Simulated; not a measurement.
# DyV2O8K3, a composed functional +U: a self-consistent calculation at fixed positions

Program: an electronic-structure code (development build), plane waves with its own PAW datasets. The cell is strained, with displaced atoms. It was generated, and needn't be a real material.

## Input

Lengths are in Å, energies in eV and positions fractional. Keys for the starting density, mixing and convergence are left out.

```yaml
crystal:
  lattice:
    - [5.95822893, -0.00332943, 0.00605882]
    - [-2.98199784, 5.16259443, -0.00446887]
    - [0.00780729, -0.00214181, 7.67791732]
  atoms:
    - { symbol: Dy, position: [0.99827604, 0.0051963, 0.49789596] }
    - { symbol: V, position: [0.66656468, 0.33424885, 0.74397838] }
    - { symbol: V, position: [0.33651648, 0.67119183, 0.25035027] }
    - { symbol: O, position: [0.66050809, 0.32992313, 0.96076542] }
    - { symbol: O, position: [0.32431628, 0.66935651, 0.039779] }
    - { symbol: O, position: [0.34958499, 0.1728939, 0.67491143] }
    - { symbol: O, position: [0.82929396, 0.17475197, 0.67688796] }
    - { symbol: O, position: [0.83157202, 0.65468858, 0.67053951] }
    - { symbol: O, position: [0.17064964, 0.35057155, 0.32245641] }
    - { symbol: O, position: [0.1793386, 0.82986613, 0.3174793] }
    - { symbol: O, position: [0.65040925, 0.82487151, 0.32428223] }
    - { symbol: K, position: [0.66564461, 0.33304392, 0.29233669] }
    - { symbol: K, position: [0.33292672, 0.67061773, 0.70721456] }
    - { symbol: K, position: [0.00272972, 0.00132909, 0.99937294] }
kpoints:
  mp_grid: { grid: [4, 4, 3], shift: [0.5, 0.5, 0.5] }
magnetization:
  spin_polarized: false
scf:
  occupations: { method: fermi_dirac, width: 0.0557 }
hamiltonian:
  pseudopotentials: { kind: paw }
  xc: { exchange: { rpbe: 0.36, b88: 0.64 }, correlation: lyp }
  hubbard:
    projectors: all-electron-ortho-atomic
    sites:
      - { species: Dy, l: f, u_eff: 4.57 }
      - { species: V, l: d, u_eff: 2.93 }
basis:
  ecutwfc: 420
```

## Result

- Free energy: -25649.0389 eV per cell, -1832.0742 eV per atom (its zero depends on the PAW datasets)
- Energy extrapolated to zero smearing: -25649.0005 eV per cell
- Valence electrons: 121
- k-points at the start of the run: 24
- Spin: not polarised

Electrons near each atom are the smooth valence density's integral over a sphere (radii in Å: Dy 1.40, V 1.40, O 0.95, K 1.40). The spheres may overlap, only waves up to 11 Å⁻¹ are summed, and the values aren't ionic charges.

| Atom | Electrons |
|---|---|
| Dy 1 | 17.94 |
| V 2 | 14.73 |
| V 3 | 15.06 |
| O 4 | 5.70 |
| O 5 | 5.75 |
| O 6 | 5.75 |
| O 7 | 5.75 |
| O 8 | 5.74 |
| O 9 | 5.74 |
| O 10 | 5.75 |
| O 11 | 5.77 |
| K 12 | 7.86 |
| K 13 | 7.86 |
| K 14 | 7.80 |

Eigenvalues of the Hubbard occupation matrices (for one spin):

- Dy 1 4f: 0.03 0.03 0.52 1.00 1.00 1.00 1.00
- V 2 3d: 0.29 0.30 0.34 0.35 0.37
- V 3 3d: 0.29 0.30 0.34 0.35 0.38

Long-wave Fourier components of the smooth valence density, as its integral over the cell times exp(-iG·r), in electrons:

| h k l | d, Å | Re | Im |
|---|---|---|---|
| 0 0 1 | 7.678 | -19.1 | -0.48 |
| 1 -1 0 | 5.163 | 3.20 | 0.29 |
| 0 1 0 | 5.161 | 4.63 | -0.28 |
| 1 0 0 | 5.158 | 4.00 | -0.32 |
| 1 -1 1 | 4.288 | 3.80 | -0.62 |
| 0 1 -1 | 4.284 | -31.4 | 0.90 |
| 1 0 1 | 4.284 | -31.4 | -0.89 |
| 0 1 1 | 4.282 | 4.42 | 0.42 |
| 1 -1 -1 | 4.280 | -31.8 | -0.64 |
| 1 0 -1 | 4.279 | 4.09 | -1.19 |
| 0 0 2 | 3.839 | -18.2 | -0.81 |
| 1 -1 2 | 3.084 | 25.2 | 1.11 |
| 1 0 2 | 3.082 | 23.8 | 0.47 |
| 0 1 -2 | 3.081 | 23.1 | -1.32 |

This state isn't known to be the ground state.
